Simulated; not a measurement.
# PIr2, r2SCAN: a self-consistent calculation at fixed positions

Program: an electronic-structure code (development build), plane waves with its own PAW datasets. The cell is strained, with displaced atoms. It was generated, and needn't be a real material.

## Input

Lengths are in Å, energies in eV and positions fractional. Keys for the starting density, mixing and convergence are left out.

```yaml
crystal:
  lattice:
    - [0.018643, 2.798847, 2.77769]
    - [2.796821, 0.006855, 2.789478]
    - [2.798098, 2.811912, 0.005578]
  atoms:
    - { symbol: P, position: [0.926325, 0.055189, 0.051736] }
    - { symbol: Ir, position: [0.287777, 0.167405, 0.254834] }
    - { symbol: Ir, position: [0.769274, 0.871274, 0.640146] }
kpoints:
  mp_grid: { grid: [6, 6, 6], shift: [0.0, 0.0, 0.5] }
magnetization:
  spin_polarized: false
scf:
  occupations: { method: fermi_dirac }
  lower_state_search: "off"
hamiltonian:
  pseudopotentials: { kind: paw }
  xc: r2scan
basis:
  ecutwfc: 500
```

## Result

- Free energy: -24653.0063 eV per cell, -8217.6688 eV per atom (its zero depends on the PAW datasets)
- Energy extrapolated to zero smearing: -24652.9735 eV per cell
- Valence electrons: 39
- k-points at the start of the run: 108
- Spin: not polarised

Electrons near each atom are the smooth valence density's integral over a sphere (radii in Å: P 1.39, Ir 1.40). The spheres may overlap, only waves up to 11 Å⁻¹ are summed, and the values aren't ionic charges.

| Atom | Electrons |
|---|---|
| P 1 | 6.84 |
| Ir 2 | 16.79 |
| Ir 3 | 16.88 |

Long-wave Fourier components of the smooth valence density, as its integral over the cell times exp(-iG·r), in electrons:

| h k l | d, Å | Re | Im |
|---|---|---|---|
| 1 1 1 | 3.234 | -2.74 | -0.57 |
| 0 0 1 | 3.225 | -5.31 | -3.19 |
| 0 1 0 | 3.223 | 14.6 | -2.23 |
| 1 0 0 | 3.205 | 0.52 | 1.13 |
| 1 0 1 | 2.802 | -15.3 | -2.40 |
| 0 1 1 | 2.788 | -16.2 | -4.78 |
| 1 1 0 | 2.781 | -13.2 | 4.86 |
| 1 1 2 | 1.983 | 10.6 | 3.76 |
| 0 1 -1 | 1.976 | 5.61 | -2.61 |
| 1 2 1 | 1.975 | 7.45 | -0.85 |
| 2 1 1 | 1.972 | 11.1 | -1.57 |
| 1 -1 0 | 1.969 | 8.66 | -0.24 |
| 1 0 -1 | 1.963 | 9.25 | -4.95 |
| 1 0 2 | 1.691 | 4.83 | 2.58 |

This state isn't known to be the ground state.
